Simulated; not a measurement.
# F6SnMn, revPBE +U with spin-orbit coupling: a self-consistent calculation at fixed positions

Program: an electronic-structure code (development build), plane waves with its own PAW datasets. The cell is a known structure type with other elements put in, at an estimated volume. It was generated, and needn't be a real material.

## Input

Lengths are in Å, energies in eV and positions fractional. Keys for the starting density, mixing and convergence are left out.

```yaml
crystal:
  lattice:
    - [3.00893013, 1.50693122, 4.27139118]
    - [-2.26547508, 4.57781369, 0.0]
    - [-2.49699728, 1.50693122, 4.27139118]
  atoms:
    - { symbol: F, position: [0.748, 0.247, 0.123] }
    - { symbol: F, position: [0.252, 0.753, 0.877] }
    - { symbol: F, position: [0.737, 0.61, 0.529] }
    - { symbol: F, position: [0.263, 0.39, 0.471] }
    - { symbol: Sn, position: [0.5, 0.5, 0.0] }
    - { symbol: Mn, position: [0.0, 0.0, 0.0], spin: 4.5, spin_axis: [-0.48278, 0.29136, 0.82585] }
    - { symbol: F, position: [0.25, 0.133, 0.114] }
    - { symbol: F, position: [0.75, 0.867, 0.886] }
kpoints:
  mp_grid: { grid: [4, 4, 5], shift: [0.0, 0.5, 0.0] }
magnetization:
  noncollinear: true
  spin_orbit: true
scf:
  occupations: { method: fermi_dirac }
hamiltonian:
  pseudopotentials: { kind: paw_fr }
  xc: revpbe
  hubbard:
    projectors: all-electron-ortho-atomic
    sites: [{ species: Mn, l: d, u_eff: 4.07 }]
basis:
  ecutwfc: 420
```

## Result

- Free energy: -14795.7083 eV per cell, -1849.4635 eV per atom (its zero depends on the PAW datasets)
- Energy extrapolated to zero smearing: -14795.7083 eV per cell
- Valence electrons: 71
- k-points at the start of the run: 40
- Spin: spinor wavefunctions
- Total spin moment of the cell: about (-1.0, 3.4, 3.5) μB

Electrons near each atom are the smooth valence density's integral over a sphere (radii in Å: F 0.96, Sn 1.40, Mn 1.40). The spheres may overlap, only waves up to 11 Å⁻¹ are summed, and the values aren't ionic charges. The spin moments are the program's own, under a smooth weight round each atom that overlaps its neighbours', so an atom can show some of a neighbour's spin and they needn't add up to the total.

| Atom | Electrons | Spin moment (x, y, z), μB |
|---|---|---|
| F 1 | 6.79 | -0.05, 0.17, 0.18 |
| F 2 | 6.79 | -0.05, 0.17, 0.18 |
| F 3 | 6.77 | -0.02, 0.08, 0.09 |
| F 4 | 6.77 | -0.02, 0.08, 0.09 |
| Sn 5 | 13.02 | -0.01, 0.02, 0.03 |
| Mn 6 | 14.62 | -0.84, 2.93, 3.07 |
| F 7 | 6.79 | -0.05, 0.17, 0.18 |
| F 8 | 6.79 | -0.05, 0.17, 0.18 |

Eigenvalues of the Hubbard occupation matrices (spin and orbital together):

- Mn 6 3d: 0.02 0.02 0.03 0.06 0.09 0.98 0.98 1.00 1.00 1.00

Long-wave Fourier components of the smooth valence density, as the integral over the cell of the density times exp(-iG·r), in electrons:

| h k l | d, Å | Re | Im |
|---|---|---|---|
| 1 0 0 | 4.632 | 0.71 | 0.00 |
| 0 1 0 | 4.317 | 0.97 | 0.00 |
| 1 0 1 | 4.271 | 1.15 | 0.00 |
| 0 1 1 | 4.213 | 1.73 | 0.00 |
| 0 0 1 | 3.876 | 27.0 | 0.00 |
| 1 1 1 | 3.717 | 26.0 | 0.00 |
| 1 -1 0 | 3.715 | 25.9 | 0.00 |
| 1 1 0 | 2.794 | 14.1 | 0.00 |
| 1 -1 -1 | 2.737 | 11.6 | 0.00 |
| 2 0 1 | 2.709 | 12.0 | 0.00 |
| 1 -1 1 | 2.630 | 5.09 | 0.00 |
| 1 1 2 | 2.584 | 1.09 | 0.00 |
| 0 2 1 | 2.553 | 1.68 | 0.00 |
| 1 0 -1 | 2.415 | 4.41 | 0.00 |

This state isn't known to be the ground state.
